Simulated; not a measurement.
# Ba4Bi2Dy2O12, a composed functional +U: a self-consistent calculation at fixed positions

Program: an electronic-structure code (development build), plane waves with its own PAW datasets. The cell is strained, with displaced atoms. It was generated, and needn't be a real material.

## Input

Lengths are in Å, energies in eV and positions fractional. Keys for the starting density, mixing and convergence are left out.

```yaml
crystal:
  lattice:
    - [-4.365153, 8.786443, 4.26868]
    - [4.359014, -0.041579, 4.345698]
    - [4.30749, 4.359417, 0.009945]
  atoms:
    - { symbol: Ba, position: [0.114437, 0.337962, 0.284204] }
    - { symbol: Ba, position: [0.627327, 0.883171, 0.236706] }
    - { symbol: Ba, position: [0.364152, 0.091176, 0.796576] }
    - { symbol: Ba, position: [0.872736, 0.599187, 0.804436] }
    - { symbol: Bi, position: [0.99887, 0.980164, 0.986803] }
    - { symbol: Bi, position: [0.50726, 0.476034, 0.0332] }
    - { symbol: Dy, position: [0.252377, 0.698508, 0.556664], spin: 5.0 }
    - { symbol: Dy, position: [0.737632, 0.253988, 0.50245], spin: 5.0 }
    - { symbol: O, position: [0.390003, 0.620594, 0.239673] }
    - { symbol: O, position: [0.887556, 0.140456, 0.219507] }
    - { symbol: O, position: [0.122086, 0.867566, 0.255641] }
    - { symbol: O, position: [0.627247, 0.401377, 0.217948] }
    - { symbol: O, position: [0.128953, 0.855904, 0.756593] }
    - { symbol: O, position: [0.602255, 0.369233, 0.757511] }
    - { symbol: O, position: [0.393644, 0.670371, 0.723378] }
    - { symbol: O, position: [0.873694, 0.109963, 0.798306] }
    - { symbol: O, position: [0.123317, 0.367112, 0.748834] }
    - { symbol: O, position: [0.606865, 0.867136, 0.753297] }
    - { symbol: O, position: [0.386367, 0.153503, 0.235734] }
    - { symbol: O, position: [0.867751, 0.663186, 0.253643] }
kpoints:
  mp_grid: { grid: [2, 4, 4], shift: [0.5, 0.5, 0.5] }
magnetization:
  spin_polarized: true
scf:
  occupations: { method: fermi_dirac }
hamiltonian:
  pseudopotentials: { kind: paw }
  xc: { exchange: r2scan, correlation: pbesol }
  hubbard:
    projectors: all-electron-ortho-atomic
    sites: [{ species: Dy, l: f, u_eff: 4.39 }]
basis:
  ecutwfc: 500
```

## Result

- Free energy: -76866.5277 eV per cell, -3843.3264 eV per atom (its zero depends on the PAW datasets)
- Energy extrapolated to zero smearing: -76866.5277 eV per cell
- Valence electrons: 182
- k-points at the start of the run: 16
- Spin: collinear
- Total spin moment of the cell: about 10.0 μB

Electrons near each atom are the smooth valence density's integral over a sphere (radii in Å: Ba 1.40, Bi 1.40, Dy 1.40, O 0.95). The spheres may overlap, only waves up to 11 Å⁻¹ are summed, and the values aren't ionic charges. The spin moments are the program's own, from other spheres that don't overlap.

| Atom | Electrons | Spin moment, μB |
|---|---|---|
| Ba 1 | 7.30 | 0.00 |
| Ba 2 | 7.33 | 0.00 |
| Ba 3 | 7.33 | 0.00 |
| Ba 4 | 7.33 | 0.00 |
| Bi 5 | 13.22 | 0.00 |
| Bi 6 | 13.49 | 0.00 |
| Dy 7 | 18.23 | 4.86 |
| Dy 8 | 17.82 | 4.92 |
| O 9 | 5.73 | 0.00 |
| O 10 | 5.68 | -0.01 |
| O 11 | 5.61 | 0.00 |
| O 12 | 5.87 | -0.01 |
| O 13 | 5.75 | 0.00 |
| O 14 | 5.73 | -0.01 |
| O 15 | 5.72 | -0.01 |
| O 16 | 5.77 | -0.01 |
| O 17 | 5.75 | 0.00 |
| O 18 | 5.70 | -0.01 |
| O 19 | 5.76 | 0.00 |
| O 20 | 5.77 | 0.00 |

Long-wave Fourier components of the smooth valence density, as its integral over the cell times exp(-iG·r), in electrons:

| h k l | d, Å | Re | Im |
|---|---|---|---|
| 1 0 0 | 10.021 | -2.92 | 0.84 |
| 1 0 1 | 5.263 | 9.16 | 5.76 |
| 0 1 0 | 5.251 | -3.63 | 0.36 |
| 0 1 1 | 5.227 | 0.14 | 1.84 |
| 1 -1 0 | 5.071 | -7.70 | 0.67 |
| 2 0 0 | 5.011 | -4.04 | -2.80 |
| 1 1 1 | 5.007 | -7.03 | 0.89 |
| 0 0 1 | 4.991 | -2.09 | 3.93 |
| 2 0 1 | 4.386 | 49.3 | -0.29 |
| 1 -1 -1 | 4.334 | 50.3 | 2.76 |
| 1 1 0 | 4.321 | 49.8 | 3.23 |
| 2 -1 0 | 4.035 | 7.51 | 2.49 |
| 2 1 1 | 3.981 | 0.67 | 2.44 |
| 1 0 -1 | 3.950 | -5.36 | 2.11 |

This state isn't known to be the ground state. An open f shell has many self-consistent states, and a run often ends in a higher one.
